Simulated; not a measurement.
# RbIn3Zn4, a composed functional: a self-consistent calculation at fixed positions

Program: an electronic-structure code (development build), plane waves with its own PAW datasets. The cell is a known structure type with other elements put in, at an estimated volume. It was generated, and needn't be a real material.

## Input

Lengths are in Å, energies in eV and positions fractional. Keys for the starting density, mixing and convergence are left out.

```yaml
crystal:
  lattice:
    - [4.292613, 0.0, 0.0]
    - [0.0, 4.292613, 0.0]
    - [0.0, 0.0, 10.85694]
  atoms:
    - { symbol: Rb, position: [0.0, 0.0, 0.5] }
    - { symbol: In, position: [0.5, 0.5, 0.27771] }
    - { symbol: In, position: [0.5, 0.5, 0.72229] }
    - { symbol: In, position: [0.0, 0.0, 0.0] }
    - { symbol: Zn, position: [0.0, 0.5, 0.15339] }
    - { symbol: Zn, position: [0.5, 0.0, 0.15339] }
    - { symbol: Zn, position: [0.0, 0.5, 0.84661] }
    - { symbol: Zn, position: [0.5, 0.0, 0.84661] }
kpoints:
  mp_grid: { grid: [4, 4, 2], shift: [0.5, 0.5, 0.5] }
magnetization:
  spin_polarized: false
scf:
  occupations: { method: gaussian, width: 0.1021 }
  lower_state_search: "off"
hamiltonian:
  pseudopotentials: { kind: paw }
  xc:
    exchange: { pbe: { weight: 1.0, kappa: 0.52, mu: 0.2408 } }
    correlation: { pbe: { weight: 1.0, beta: 0.0365 } }
basis:
  ecutwfc: 420
```

## Result

- Free energy: -33464.2409 eV per cell, -4183.0301 eV per atom (its zero depends on the PAW datasets)
- Energy extrapolated to zero smearing: -33464.2239 eV per cell
- Valence electrons: 96
- k-points at the start of the run: 3
- Spin: not polarised

Electrons near each atom are the smooth valence density's integral over a sphere (radii in Å: Rb 1.40, In 1.40, Zn 1.40). The spheres may overlap, only waves up to 11 Å⁻¹ are summed, and the values aren't ionic charges.

| Atom | Electrons |
|---|---|
| Rb 1 | 7.43 |
| In 2 | 11.71 |
| In 3 | 11.71 |
| In 4 | 11.66 |
| Zn 5 | 11.36 |
| Zn 6 | 11.36 |
| Zn 7 | 11.36 |
| Zn 8 | 11.36 |

Long-wave Fourier components of the smooth valence density, as its integral over the cell times exp(-iG·r), in electrons:

| h k l | d, Å | Re | Im |
|---|---|---|---|
| 0 0 1 | 10.857 | 26.3 | 0.00 |
| 0 0 2 | 5.428 | -17.6 | 0.00 |
| 0 1 0 | 4.293 | -3.87 | 0.00 |
| 1 0 0 | 4.293 | -3.87 | 0.00 |
| 0 1 1 | 3.992 | 7.02 | 0.00 |
| 0 1 -1 | 3.992 | 7.02 | 0.00 |
| 1 0 1 | 3.992 | 7.02 | 0.00 |
| 1 0 -1 | 3.992 | 7.02 | 0.00 |
| 0 0 3 | 3.619 | -23.4 | 0.00 |
| 0 1 2 | 3.367 | 28.6 | 0.00 |
| 0 1 -2 | 3.367 | 28.6 | 0.00 |
| 1 0 2 | 3.367 | 28.6 | 0.00 |
| 1 0 -2 | 3.367 | 28.6 | 0.00 |
| 1 1 0 | 3.035 | -6.79 | 0.00 |

This state isn't known to be the ground state.
